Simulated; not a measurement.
# ScPd3B, BLYP: a self-consistent calculation at fixed positions

Program: an electronic-structure code (development build), plane waves with its own PAW datasets. The cell is a crystal's, with a point defect. It was generated, and needn't be a real material.

## Input

Lengths are in Å, energies in eV and positions fractional. Keys for the starting density, mixing and convergence are left out.

```yaml
crystal:
  lattice:
    - [3.982845, -0.003255, 0.003556]
    - [-0.003255, 4.035759, 0.014479]
    - [0.003556, 0.014479, 4.007155]
  atoms:
    - { symbol: Sc, position: [0.002424, 0.017352, 0.992632] }
    - { symbol: Pd, position: [0.980822, 0.486758, 0.50812] }
    - { symbol: Pd, position: [0.503363, 0.001996, 0.490516] }
    - { symbol: Pd, position: [0.501956, 0.516728, 0.990711] }
    - { symbol: B, position: [0.513601, 0.499508, 0.496108] }
kpoints:
  mp_grid: { grid: [5, 5, 5], shift: [0.0, 0.5, 0.0] }
magnetization:
  spin_polarized: false
scf:
  occupations: { method: fermi_dirac, width: 0.0361 }
  lower_state_search: "off"
hamiltonian:
  pseudopotentials: { kind: paw }
  xc: blyp
basis:
  ecutwfc: 420
```

## Result

- Free energy: -23261.5351 eV per cell, -4652.3070 eV per atom (its zero depends on the PAW datasets)
- Energy extrapolated to zero smearing: -23261.5260 eV per cell
- Valence electrons: 68
- k-points at the start of the run: 63
- Spin: not polarised

Electrons near each atom are the smooth valence density's integral over a sphere (radii in Å: Sc 1.40, Pd 1.40, B 1.15). The spheres may overlap, only waves up to 11 Å⁻¹ are summed, and the values aren't ionic charges.

| Atom | Electrons |
|---|---|
| Sc 1 | 9.68 |
| Pd 2 | 17.94 |
| Pd 3 | 17.87 |
| Pd 4 | 17.89 |
| B 5 | 3.94 |

Long-wave Fourier components of the smooth valence density, as its integral over the cell times exp(-iG·r), in electrons:

| h k l | d, Å | Re | Im |
|---|---|---|---|
| 0 1 0 | 4.036 | -8.09 | -0.74 |
| 0 0 1 | 4.007 | -8.13 | 1.01 |
| 1 0 0 | 3.983 | -8.22 | 2.20 |
| 0 1 1 | 2.854 | -3.89 | 0.02 |
| 1 -1 0 | 2.837 | -3.96 | 1.16 |
| 0 1 -1 | 2.833 | -3.88 | 3.17 |
| 1 1 0 | 2.833 | -3.77 | -4.07 |
| 1 0 1 | 2.827 | -3.85 | -0.76 |
| 1 0 -1 | 2.822 | -3.74 | -2.54 |
| 1 1 1 | 2.320 | 31.0 | 0.78 |
| 1 -1 -1 | 2.320 | 31.0 | 0.84 |
| 1 -1 1 | 2.311 | 30.8 | 2.45 |
| 1 1 -1 | 2.306 | 30.4 | -0.85 |
| 0 2 0 | 2.018 | 26.7 | -1.39 |

This state isn't known to be the ground state.
